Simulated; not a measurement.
# ZrK2B2O6, PBE: a self-consistent calculation at fixed positions

Program: an electronic-structure code (development build), plane waves with its own PAW datasets. The cell is a slab in vacuum. It was generated, and needn't be a real material.

## Input

Lengths are in Å, energies in eV and positions fractional. Keys for the starting density, mixing and convergence are left out.

```yaml
crystal:
  lattice:
    - [5.412337, 0.0, 0.0]
    - [-2.770163, 6.072444, 0.0]
    - [0.0, 0.0, 16.642929]
  atoms:
    - { symbol: Zr, position: [0.138431, 0.943916, 0.096361] }
    - { symbol: K, position: [0.428272, 0.544069, 0.150862] }
    - { symbol: K, position: [0.83972, 0.350387, 0.036482] }
    - { symbol: B, position: [0.679892, 0.077101, 0.208954] }
    - { symbol: B, position: [0.960043, 0.629594, 0.257355] }
    - { symbol: O, position: [0.488669, 0.109544, 0.165324] }
    - { symbol: O, position: [0.271945, 0.201622, 0.015357] }
    - { symbol: O, position: [0.934814, 0.114056, 0.168715] }
    - { symbol: O, position: [0.99749, 0.671179, 0.180625] }
    - { symbol: O, position: [0.785244, 0.77467, 0.024874] }
    - { symbol: O, position: [0.31826, 0.764314, 0.028471] }
kpoints:
  mp_grid: { grid: [4, 3, 1], shift: [0.5, 0.5, 0.0] }
magnetization:
  spin_polarized: false
scf:
  occupations: { method: fermi_dirac }
  lower_state_search: "off"
hamiltonian:
  pseudopotentials: { kind: paw }
  xc: pbe
basis:
  ecutwfc: 420
```

## Result

- Free energy: -10974.5856 eV per cell, -997.6896 eV per atom (its zero depends on the PAW datasets)
- Energy extrapolated to zero smearing: -10974.4621 eV per cell
- Valence electrons: 72
- k-points at the start of the run: 6
- Spin: not polarised

Electrons near each atom are the smooth valence density's integral over a sphere (radii in Å: Zr 1.40, K 1.40, B 1.15, O 0.95). The spheres may overlap, only waves up to 11 Å⁻¹ are summed, and the values aren't ionic charges.

| Atom | Electrons |
|---|---|
| Zr 1 | 10.25 |
| K 2 | 7.84 |
| K 3 | 7.82 |
| B 4 | 3.89 |
| B 5 | 3.46 |
| O 6 | 5.83 |
| O 7 | 5.46 |
| O 8 | 5.70 |
| O 9 | 5.88 |
| O 10 | 5.37 |
| O 11 | 5.38 |

Long-wave Fourier components of the smooth valence density, as its integral over the cell times exp(-iG·r), in electrons:

| h k l | d, Å | Re | Im |
|---|---|---|---|
| 0 0 1 | 16.643 | 50.0 | -39.5 |
| 0 0 2 | 8.322 | 10.9 | -41.4 |
| 0 1 0 | 6.072 | 6.74 | 3.55 |
| 0 1 1 | 5.705 | 7.99 | -2.00 |
| 0 1 -1 | 5.705 | 3.47 | 5.72 |
| 0 0 3 | 5.548 | -5.90 | -17.4 |
| 1 -1 0 | 4.963 | -0.09 | -9.36 |
| 1 0 0 | 4.924 | 7.54 | -4.80 |
| 0 1 2 | 4.905 | 3.17 | -6.18 |
| 0 1 -2 | 4.905 | 0.14 | 6.94 |
| 1 -1 1 | 4.756 | -3.19 | -4.86 |
| 1 -1 -1 | 4.756 | 6.86 | -7.80 |
| 1 0 1 | 4.722 | 2.69 | -9.90 |
| 1 0 -1 | 4.722 | 5.72 | -0.62 |

This state isn't known to be the ground state.
